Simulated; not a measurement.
# Se8Tl4Au2P2, r2SCAN: a self-consistent calculation at fixed positions

Program: an electronic-structure code (development build), plane waves with its own PAW datasets. The cell is a known structure type with other elements put in, then strained and with its atoms displaced. It was generated, and needn't be a real material.

## Input

Lengths are in Å, energies in eV and positions fractional. Keys for the starting density, mixing and convergence are left out.

```yaml
crystal:
  lattice:
    - [6.543906, 0.030145, -0.126904]
    - [0.031125, 6.602802, 0.109988]
    - [-0.803969, 0.148401, 9.177335]
  atoms:
    - { symbol: Se, position: [0.891307, 0.495469, 0.231301] }
    - { symbol: Se, position: [0.119762, 0.99906, 0.778243] }
    - { symbol: Se, position: [0.13236, 0.510823, 0.766442] }
    - { symbol: Se, position: [0.908397, 0.018944, 0.234926] }
    - { symbol: Tl, position: [0.441627, 0.230119, 0.147989] }
    - { symbol: Tl, position: [0.579601, 0.764555, 0.838657] }
    - { symbol: Se, position: [0.294173, 0.266814, 0.512478] }
    - { symbol: Se, position: [0.708259, 0.756547, 0.490751] }
    - { symbol: Au, position: [0.00749, 0.515714, 0.989605] }
    - { symbol: Au, position: [0.003569, 0.999292, 0.992569] }
    - { symbol: P, position: [0.269325, 0.242346, 0.732095] }
    - { symbol: P, position: [0.728475, 0.770381, 0.272967] }
    - { symbol: Tl, position: [0.792843, 0.244772, 0.548243] }
    - { symbol: Tl, position: [0.194946, 0.7505, 0.463877] }
    - { symbol: Se, position: [0.575622, 0.240363, 0.842339] }
    - { symbol: Se, position: [0.444499, 0.741287, 0.149023] }
kpoints:
  mp_grid: { grid: [3, 3, 2], shift: [0.0, 0.5, 0.5] }
magnetization:
  spin_polarized: false
scf:
  occupations: { method: fermi_dirac }
  lower_state_search: "off"
hamiltonian:
  pseudopotentials: { kind: paw }
  xc: r2scan
basis:
  ecutwfc: 500
```

## Result

- Free energy: -117506.6001 eV per cell, -7344.1625 eV per atom (its zero depends on the PAW datasets)
- Energy extrapolated to zero smearing: -117506.5999 eV per cell
- Valence electrons: 228
- k-points at the start of the run: 9
- Spin: not polarised

Electrons near each atom are the smooth valence density's integral over a sphere (radii in Å: Se 1.40, Tl 1.40, Au 1.40, P 1.39). The spheres may overlap, only waves up to 11 Å⁻¹ are summed, and the values aren't ionic charges.

| Atom | Electrons |
|---|---|
| Se 1 | 15.30 |
| Se 2 | 15.80 |
| Se 3 | 15.57 |
| Se 4 | 15.42 |
| Tl 5 | 11.16 |
| Tl 6 | 11.17 |
| Se 7 | 15.30 |
| Se 8 | 15.32 |
| Au 9 | 17.98 |
| Au 10 | 18.10 |
| P 11 | 6.19 |
| P 12 | 5.84 |
| Tl 13 | 11.18 |
| Tl 14 | 11.19 |
| Se 15 | 15.20 |
| Se 16 | 15.24 |

Long-wave Fourier components of the smooth valence density, as its integral over the cell times exp(-iG·r), in electrons:

| h k l | d, Å | Re | Im |
|---|---|---|---|
| 0 0 1 | 9.156 | 19.5 | 4.08 |
| 0 1 0 | 6.600 | 2.57 | 0.76 |
| 1 0 0 | 6.508 | 29.0 | -1.43 |
| 1 0 -1 | 5.594 | -9.73 | -0.20 |
| 0 1 1 | 5.441 | 19.7 | 1.53 |
| 0 1 -1 | 5.271 | -14.5 | 0.69 |
| 1 0 1 | 5.055 | 36.2 | -2.22 |
| 1 1 0 | 4.663 | -8.99 | 4.18 |
| 1 -1 0 | 4.605 | 8.80 | 1.58 |
| 0 0 2 | 4.578 | -0.42 | 2.45 |
| 1 -1 -1 | 4.288 | -16.8 | -1.37 |
| 1 1 -1 | 4.247 | 20.4 | -0.96 |
| 1 1 1 | 4.069 | -0.24 | -2.64 |
| 1 -1 1 | 3.960 | -5.76 | -4.22 |

This state isn't known to be the ground state.
